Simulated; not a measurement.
# Zr2C2, Hartree-Fock: a self-consistent calculation at fixed positions

Program: an electronic-structure code (development build), plane waves with its own PAW datasets. The cell is strained, with displaced atoms. It was generated, and needn't be a real material.

## Input

Lengths are in Å, energies in eV and positions fractional. Keys for the starting density, mixing and convergence are left out.

```yaml
crystal:
  lattice:
    - [-2.435074, 4.825406, 2.361433]
    - [2.451375, -0.023169, 2.424072]
    - [2.430161, 2.411223, -0.001954]
  atoms:
    - { symbol: Zr, position: [0.978447, 0.964341, 0.026554] }
    - { symbol: Zr, position: [0.441667, 0.433207, 0.070186] }
    - { symbol: C, position: [0.229659, 0.800181, 0.437724] }
    - { symbol: C, position: [0.751261, 0.258167, 0.455544] }
kpoints:
  mp_grid: { grid: [2, 4, 4], shift: [0, 0, 0] }
magnetization:
  spin_polarized: false
scf:
  occupations: { method: fermi_dirac }
hamiltonian:
  pseudopotentials: { kind: paw }
  xc: hf
basis:
  ecutwfc: 420
```

## Result

The hybrid ran on the mesh above. Its free energy and density were then corrected to a 3×6×6 mesh, by adding the change that a PBE run showed between the two meshes.

- Free energy: -8767.7843 eV per cell, -2191.9461 eV per atom (its zero depends on the PAW datasets)
- Valence electrons: 32
- k-points at the start of the run: 20
- Spin: not polarised

Electrons near each atom are the smooth valence density's integral over a sphere (radii in Å: Zr 1.40, C 1.06). The spheres may overlap, only waves up to 11 Å⁻¹ are summed, and the values aren't ionic charges.

| Atom | Electrons |
|---|---|
| Zr 1 | 9.95 |
| Zr 2 | 9.94 |
| C 3 | 4.08 |
| C 4 | 3.82 |

Long-wave Fourier components of the smooth valence density, as its integral over the cell times exp(-iG·r), in electrons:

| h k l | d, Å | Re | Im |
|---|---|---|---|
| 1 0 0 | 5.553 | 1.03 | -1.98 |
| 0 1 1 | 2.935 | -0.38 | 0.32 |
| 0 1 0 | 2.931 | 1.06 | -1.10 |
| 1 0 1 | 2.920 | -0.60 | 0.05 |
| 1 -1 0 | 2.825 | 6.19 | -1.93 |
| 0 0 1 | 2.792 | 5.59 | -4.77 |
| 1 1 1 | 2.789 | 5.59 | 1.81 |
| 2 0 0 | 2.776 | 4.40 | 4.40 |
| 1 -1 -1 | 2.437 | 12.2 | 1.60 |
| 2 0 1 | 2.418 | 11.7 | 3.40 |
| 1 1 0 | 2.409 | 10.7 | 3.90 |
| 2 -1 0 | 2.241 | -0.66 | -1.21 |
| 1 0 -1 | 2.213 | 1.00 | -1.53 |
| 2 1 1 | 2.204 | 0.54 | -1.20 |

This state isn't known to be the ground state.
